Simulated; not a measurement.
# Sb2ZnTe4, PBEsol: a self-consistent calculation at fixed positions

Program: an electronic-structure code (development build), plane waves with its own PAW datasets. The cell is a known structure type with other elements put in, at an estimated volume. It was generated, and needn't be a real material.

## Input

Lengths are in Å, energies in eV and positions fractional. Keys for the starting density, mixing and convergence are left out.

```yaml
crystal:
  lattice:
    - [0.0, 6.151591, 0.0]
    - [6.151591, 0.0, 0.0]
    - [3.075795, 3.075795, -6.150596]
  atoms:
    - { symbol: Sb, position: [0.75, 0.25, 0.5] }
    - { symbol: Zn, position: [0.0, 0.0, 0.0] }
    - { symbol: Te, position: [0.365, 0.405, 0.73] }
    - { symbol: Te, position: [0.595, 0.095, 0.27] }
    - { symbol: Te, position: [0.905, 0.865, 0.73] }
    - { symbol: Te, position: [0.135, 0.635, 0.27] }
    - { symbol: Sb, position: [0.5, 0.5, 0.0] }
kpoints:
  mp_grid: { grid: [3, 3, 3], shift: [0.0, 0.0, 0.5] }
magnetization:
  spin_polarized: false
scf:
  occupations: { method: fermi_dirac }
  lower_state_search: "off"
hamiltonian:
  pseudopotentials: { kind: paw }
  xc: pbesol
basis:
  ecutwfc: 420
```

## Result

- Free energy: -43701.3075 eV per cell, -6243.0439 eV per atom (its zero depends on the PAW datasets)
- Energy extrapolated to zero smearing: -43701.2747 eV per cell
- Valence electrons: 106
- k-points at the start of the run: 6
- Spin: not polarised

Electrons near each atom are the smooth valence density's integral over a sphere (radii in Å: Sb 1.40, Zn 1.40, Te 1.40). The spheres may overlap, only waves up to 11 Å⁻¹ are summed, and the values aren't ionic charges.

| Atom | Electrons |
|---|---|
| Sb 1 | 13.18 |
| Zn 2 | 11.08 |
| Te 3 | 14.16 |
| Te 4 | 14.16 |
| Te 5 | 14.16 |
| Te 6 | 14.16 |
| Sb 7 | 13.17 |

Long-wave Fourier components of the smooth valence density, as its integral over the cell times exp(-iG·r), in electrons:

| h k l | d, Å | Re | Im |
|---|---|---|---|
| 0 0 1 | 6.151 | 3.86 | 0.00 |
| 0 1 0 | 5.502 | -1.82 | -7.32 |
| 0 1 1 | 5.502 | -1.82 | 7.32 |
| 1 0 0 | 5.502 | -1.82 | 7.32 |
| 1 0 1 | 5.502 | -1.82 | -7.32 |
| 1 1 1 | 4.350 | 9.03 | 0.00 |
| 1 -1 0 | 4.350 | 9.03 | 0.00 |
| 1 1 0 | 3.551 | 29.2 | 41.9 |
| 1 1 2 | 3.551 | 29.2 | -41.9 |
| 1 -1 1 | 3.551 | 29.2 | 41.9 |
| 1 -1 -1 | 3.551 | 29.2 | -41.9 |
| 0 1 2 | 3.412 | -0.76 | -12.6 |
| 0 1 -1 | 3.412 | -0.76 | 12.6 |
| 1 0 2 | 3.412 | -0.76 | 12.6 |

This state isn't known to be the ground state.
